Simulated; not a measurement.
# ReMoAg2O8, r2SCAN +U: a self-consistent calculation at fixed positions

Program: an electronic-structure code (development build), plane waves with its own PAW datasets. The cell is a crystal's, with a point defect. It was generated, and needn't be a real material.

## Input

Lengths are in Å, energies in eV and positions fractional. Keys for the starting density, mixing and convergence are left out.

```yaml
crystal:
  lattice:
    - [0.00311, 5.55633, -0.004371]
    - [5.459839, 0.00311, -0.026264]
    - [2.760301, 2.784518, -6.149113]
  atoms:
    - { symbol: Re, position: [0.369984, 0.137323, 0.745889] }
    - { symbol: Mo, position: [0.642291, 0.878323, 0.262636] }
    - { symbol: Ag, position: [0.142911, 0.360039, 0.258979] }
    - { symbol: Ag, position: [0.840008, 0.61455, 0.764162] }
    - { symbol: O, position: [0.448593, 0.279158, 0.903653] }
    - { symbol: O, position: [0.753091, 0.657437, 0.427306] }
    - { symbol: O, position: [0.171317, 0.802774, 0.913749] }
    - { symbol: O, position: [0.307045, 0.918871, 0.41911] }
    - { symbol: O, position: [0.580777, 0.728769, 0.067786] }
    - { symbol: O, position: [0.221357, 0.318479, 0.587943] }
    - { symbol: O, position: [0.850431, 0.181036, 0.085074] }
    - { symbol: O, position: [0.663157, 0.087046, 0.584427] }
kpoints:
  mp_grid: { grid: [4, 4, 3], shift: [0.5, 0.0, 0.5] }
magnetization:
  spin_polarized: false
scf:
  occupations: { method: fermi_dirac }
  lower_state_search: "off"
hamiltonian:
  pseudopotentials: { kind: paw }
  xc: r2scan
  hubbard:
    projectors: all-electron-ortho-atomic
    sites:
      - { species: Ag, l: d, u_eff: 6.96 }
      - { species: O, l: p, u_eff: 2.31 }
basis:
  ecutwfc: 500
```

## Result

- Free energy: -35589.1068 eV per cell, -2965.7589 eV per atom (its zero depends on the PAW datasets)
- Energy extrapolated to zero smearing: -35589.0255 eV per cell
- Valence electrons: 115
- k-points at the start of the run: 24
- Spin: not polarised

Electrons near each atom are the smooth valence density's integral over a sphere (radii in Å: Re 1.40, Mo 1.40, Ag 1.40, O 0.95). The spheres may overlap, only waves up to 11 Å⁻¹ are summed, and the values aren't ionic charges.

| Atom | Electrons |
|---|---|
| Re 1 | 15.42 |
| Mo 2 | 14.22 |
| Ag 3 | 17.71 |
| Ag 4 | 17.73 |
| O 5 | 5.72 |
| O 6 | 5.87 |
| O 7 | 5.65 |
| O 8 | 5.63 |
| O 9 | 5.48 |
| O 10 | 5.83 |
| O 11 | 5.77 |
| O 12 | 5.81 |

Eigenvalues of the Hubbard occupation matrices (for one spin):

- Ag 3 4d: 0.99 0.99 1.00 1.00 1.00
- Ag 4 4d: 0.98 0.99 1.00 1.00 1.00
- O 5 2p: 0.76 0.81 0.84
- O 6 2p: 0.77 0.79 0.83
- O 7 2p: 0.76 0.80 0.83
- O 8 2p: 0.74 0.80 0.86
- O 9 2p: 0.65 0.82 0.91
- O 10 2p: 0.77 0.81 0.81
- O 11 2p: 0.77 0.79 0.84
- O 12 2p: 0.76 0.80 0.82

Long-wave Fourier components of the smooth valence density, as its integral over the cell times exp(-iG·r), in electrons:

| h k l | d, Å | Re | Im |
|---|---|---|---|
| 0 0 1 | 6.134 | -0.83 | 2.28 |
| 1 0 1 | 5.064 | -1.95 | -1.59 |
| 1 0 0 | 5.058 | -3.56 | 1.15 |
| 0 1 1 | 5.006 | -2.49 | -0.30 |
| 0 1 0 | 4.970 | -0.88 | -3.37 |
| 1 1 1 | 3.897 | 6.75 | -0.09 |
| 1 -1 0 | 3.892 | 6.64 | -1.32 |
| 1 1 2 | 3.301 | 44.1 | -2.88 |
| 1 0 2 | 3.296 | -0.68 | 0.78 |
| 1 -1 -1 | 3.295 | -46.0 | 0.11 |
| 1 0 -1 | 3.291 | 3.43 | 5.17 |
| 0 1 2 | 3.288 | -2.86 | 1.35 |
| 1 -1 1 | 3.278 | 45.1 | -1.68 |
| 1 1 0 | 3.277 | -43.8 | -3.25 |

This state isn't known to be the ground state.
